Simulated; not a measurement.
# Be2Li2As2Sn2Co2Sc4, PBE: a self-consistent calculation at fixed positions

Program: an electronic-structure code (development build), plane waves with its own PAW datasets. The cell is a stack of two films. It was generated, and needn't be a real material.

## Input

Lengths are in Å, energies in eV and positions fractional. Keys for the starting density, mixing and convergence are left out.

```yaml
crystal:
  lattice:
    - [6.323234, -0.041518, -0.170601]
    - [0.022385, -3.636682, -0.024951]
    - [-0.267923, 0.072676, 9.824739]
  atoms:
    - { symbol: Be, position: [0.868996, 0.087885, 0.05981] }
    - { symbol: Be, position: [0.382744, 0.072557, 0.281567] }
    - { symbol: Li, position: [0.709707, 0.570213, 0.1836] }
    - { symbol: Li, position: [0.208167, 0.616531, 0.153083] }
    - { symbol: As, position: [0.475828, 0.070662, 0.057214] }
    - { symbol: As, position: [0.001688, 0.069645, 0.273099] }
    - { symbol: Sn, position: [0.547446, 0.393209, 0.444507] }
    - { symbol: Sn, position: [0.553541, 0.384596, 0.767221] }
    - { symbol: Co, position: [0.087971, 0.354129, 0.439797] }
    - { symbol: Co, position: [0.058884, 0.373498, 0.758568] }
    - { symbol: Sc, position: [0.297289, 0.859331, 0.59989] }
    - { symbol: Sc, position: [0.2577, 0.807679, 0.899008] }
    - { symbol: Sc, position: [0.837779, 0.885707, 0.614405] }
    - { symbol: Sc, position: [0.852656, 0.848502, 0.875363] }
kpoints:
  mp_grid: { grid: [3, 5, 2], shift: [0.5, 0.5, 0.5] }
magnetization:
  spin_polarized: false
scf:
  occupations: { method: fermi_dirac }
  lower_state_search: "off"
hamiltonian:
  pseudopotentials: { kind: paw }
  xc: pbe
basis:
  ecutwfc: 420
```

## Result

- Free energy: -41148.4002 eV per cell, -2939.1714 eV per atom (its zero depends on the PAW datasets)
- Energy extrapolated to zero smearing: -41148.2619 eV per cell
- Valence electrons: 146
- k-points at the start of the run: 15
- Spin: not polarised

Electrons near each atom are the smooth valence density's integral over a sphere (radii in Å: Be 1.31, Li 1.40, As 1.40, Sn 1.40, Co 1.39, Sc 1.40). The spheres may overlap, only waves up to 11 Å⁻¹ are summed, and the values aren't ionic charges.

| Atom | Electrons |
|---|---|
| Be 1 | 2.17 |
| Be 2 | 2.01 |
| Li 3 | 2.92 |
| Li 4 | 3.06 |
| As 5 | 14.37 |
| As 6 | 14.62 |
| Sn 7 | 12.46 |
| Sn 8 | 12.56 |
| Co 9 | 16.99 |
| Co 10 | 16.85 |
| Sc 11 | 9.75 |
| Sc 12 | 10.11 |
| Sc 13 | 9.75 |
| Sc 14 | 10.21 |

Long-wave Fourier components of the smooth valence density, as its integral over the cell times exp(-iG·r), in electrons:

| h k l | d, Å | Re | Im |
|---|---|---|---|
| 0 0 1 | 9.813 | -10.4 | 18.7 |
| 1 0 0 | 6.316 | 12.7 | -11.4 |
| 1 0 -1 | 5.447 | -11.9 | 2.52 |
| 1 0 1 | 5.185 | -13.7 | 2.36 |
| 0 0 2 | 4.907 | -5.18 | 12.5 |
| 1 0 -2 | 3.981 | -24.4 | -20.0 |
| 1 0 2 | 3.777 | -18.1 | 8.32 |
| 0 1 0 | 3.636 | 3.07 | -17.7 |
| 0 1 -1 | 3.425 | 26.6 | 24.3 |
| 0 1 1 | 3.394 | 7.72 | 1.20 |
| 0 0 3 | 3.271 | -9.62 | -17.2 |
| 1 1 0 | 3.168 | -1.52 | -0.65 |
| 2 0 0 | 3.158 | 29.4 | -11.4 |
| 1 -1 0 | 3.135 | 3.51 | 5.62 |

This state isn't known to be the ground state.
